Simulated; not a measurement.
# S4GaInCd, B3LYP: a self-consistent calculation at fixed positions

Program: an electronic-structure code (development build), plane waves with its own PAW datasets. The cell is strained, with displaced atoms. It was generated, and needn't be a real material.

## Input

Lengths are in Å, energies in eV and positions fractional. Keys for the starting density, mixing and convergence are left out.

```yaml
crystal:
  lattice:
    - [3.835535, 0.026867, -0.006277]
    - [-1.894499, 3.327626, -0.091604]
    - [-0.020401, -0.355581, 12.183905]
  atoms:
    - { symbol: S, position: [0.016476, 0.999312, 0.330196] }
    - { symbol: S, position: [0.359713, 0.749262, 0.106416] }
    - { symbol: Ga, position: [0.369457, 0.697797, 0.292202] }
    - { symbol: In, position: [0.330838, 0.703803, 0.800867] }
    - { symbol: Cd, position: [0.050454, 0.078706, 0.533894] }
    - { symbol: S, position: [0.641528, 0.296477, 0.912218] }
    - { symbol: S, position: [0.332503, 0.570029, 0.619103] }
kpoints:
  mp_grid: { grid: [3, 3, 1], shift: [0, 0, 0] }
magnetization:
  spin_polarized: false
scf:
  occupations: { method: cold, width: 0.0337 }
hamiltonian:
  pseudopotentials: { kind: paw }
  xc: b3lyp
basis:
  ecutwfc: 420
```

## Result

The hybrid ran on the mesh above. Its free energy and density were then corrected to a 5×5×2 mesh, by adding the change that a BLYP run showed between the two meshes.

- Free energy: -21296.7929 eV per cell, -3042.3990 eV per atom (its zero depends on the PAW datasets)
- Valence electrons: 70
- k-points at the start of the run: 5
- Spin: not polarised

Electrons near each atom are the smooth valence density's integral over a sphere (radii in Å: S 1.32, Ga 1.40, In 1.40, Cd 1.40). The spheres may overlap, only waves up to 11 Å⁻¹ are summed, and the values aren't ionic charges.

| Atom | Electrons |
|---|---|
| S 1 | 5.57 |
| S 2 | 5.13 |
| Ga 3 | 12.44 |
| In 4 | 11.63 |
| Cd 5 | 19.37 |
| S 6 | 5.22 |
| S 7 | 6.25 |

Long-wave Fourier components of the smooth valence density, as its integral over the cell times exp(-iG·r), in electrons:

| h k l | d, Å | Re | Im |
|---|---|---|---|
| 0 0 1 | 12.169 | -15.8 | 2.00 |
| 0 0 2 | 6.084 | -1.46 | 3.64 |
| 0 0 3 | 4.056 | -8.81 | 14.7 |
| 1 0 0 | 3.345 | 0.76 | -21.7 |
| 0 1 0 | 3.337 | 6.49 | 11.5 |
| 1 -1 0 | 3.305 | 3.12 | 19.0 |
| 0 1 -1 | 3.266 | -17.5 | 7.18 |
| 1 0 -1 | 3.252 | -15.9 | 4.41 |
| 1 -1 1 | 3.211 | -16.6 | -5.40 |
| 1 0 1 | 3.200 | -16.1 | 8.03 |
| 0 1 1 | 3.172 | -6.82 | 3.96 |
| 1 -1 -1 | 3.169 | -20.8 | -5.42 |
| 0 0 4 | 3.042 | 7.26 | -27.4 |
| 0 1 -2 | 2.999 | 18.5 | -15.9 |

This state isn't known to be the ground state.
